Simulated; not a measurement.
# I8Si8B, PBE: a self-consistent calculation at fixed positions

Program: an electronic-structure code (development build), plane waves with its own PAW datasets. The cell is a crystal's, with a point defect. It was generated, and needn't be a real material.

## Input

Lengths are in Å, energies in eV and positions fractional. Keys for the starting density, mixing and convergence are left out.

```yaml
crystal:
  lattice:
    - [12.226119, 0.079456, 0.132986]
    - [0.039728, 6.079309, 0.104801]
    - [0.066493, 0.104801, 6.203258]
  atoms:
    - { symbol: I, position: [0.085038, 0.144305, 0.132304] }
    - { symbol: I, position: [0.560116, 0.16575, 0.159167] }
    - { symbol: I, position: [0.178362, 0.889283, 0.619855] }
    - { symbol: I, position: [0.692647, 0.835584, 0.647801] }
    - { symbol: I, position: [0.331383, 0.324453, 0.850786] }
    - { symbol: I, position: [0.844986, 0.326217, 0.90429] }
    - { symbol: I, position: [0.425986, 0.653116, 0.337186] }
    - { symbol: I, position: [0.948069, 0.639101, 0.331769] }
    - { symbol: Si, position: [0.429742, 0.879026, 0.834856] }
    - { symbol: Si, position: [0.93504, 0.817762, 0.879124] }
    - { symbol: Si, position: [0.332725, 0.152535, 0.34654] }
    - { symbol: Si, position: [0.827743, 0.159863, 0.363761] }
    - { symbol: Si, position: [0.172256, 0.686728, 0.14325] }
    - { symbol: Si, position: [0.679511, 0.6295, 0.158714] }
    - { symbol: Si, position: [0.086557, 0.371423, 0.677907] }
    - { symbol: Si, position: [0.584847, 0.352652, 0.615346] }
    - { symbol: B, position: [0.981026, 0.01781, 0.605353] }
kpoints:
  mp_grid: { grid: [2, 3, 3], shift: [0.5, 0.0, 0.5] }
magnetization:
  spin_polarized: false
scf:
  occupations: { method: methfessel_paxton, width: 0.0933 }
  lower_state_search: "off"
hamiltonian:
  pseudopotentials: { kind: paw }
  xc: pbe
basis:
  ecutwfc: 420
```

## Result

- Free energy: -65330.1966 eV per cell, -3842.9527 eV per atom (its zero depends on the PAW datasets)
- Energy extrapolated to zero smearing: -65330.1972 eV per cell
- Valence electrons: 171
- k-points at the start of the run: 9
- Spin: not polarised

Electrons near each atom are the smooth valence density's integral over a sphere (radii in Å: I 1.40, Si 1.40, B 1.15). The spheres may overlap, only waves up to 11 Å⁻¹ are summed, and the values aren't ionic charges.

| Atom | Electrons |
|---|---|
| I 1 | 15.04 |
| I 2 | 15.02 |
| I 3 | 15.04 |
| I 4 | 15.00 |
| I 5 | 15.03 |
| I 6 | 15.02 |
| I 7 | 15.00 |
| I 8 | 15.03 |
| Si 9 | 2.62 |
| Si 10 | 2.91 |
| Si 11 | 2.66 |
| Si 12 | 2.67 |
| Si 13 | 2.64 |
| Si 14 | 2.56 |
| Si 15 | 2.68 |
| Si 16 | 2.59 |
| B 17 | 2.39 |

Long-wave Fourier components of the smooth valence density, as its integral over the cell times exp(-iG·r), in electrons:

| h k l | d, Å | Re | Im |
|---|---|---|---|
| 1 0 0 | 12.223 | 5.21 | -4.21 |
| 0 0 1 | 6.199 | 2.29 | -5.27 |
| 2 0 0 | 6.112 | 7.43 | 2.90 |
| 0 1 0 | 6.076 | 6.16 | -5.17 |
| 1 0 1 | 5.577 | 1.12 | 3.98 |
| 1 0 -1 | 5.482 | 2.13 | -0.16 |
| 1 1 0 | 5.468 | -0.16 | -3.33 |
| 1 -1 0 | 5.414 | 5.57 | -5.86 |
| 0 1 1 | 4.415 | -1.97 | -37.0 |
| 2 0 1 | 4.399 | 0.98 | -34.1 |
| 2 1 0 | 4.336 | -2.35 | -38.5 |
| 2 0 -1 | 4.307 | 4.74 | 47.6 |
| 2 -1 0 | 4.282 | -9.52 | -34.9 |
| 0 1 -1 | 4.268 | -6.05 | -50.8 |

This state isn't known to be the ground state.
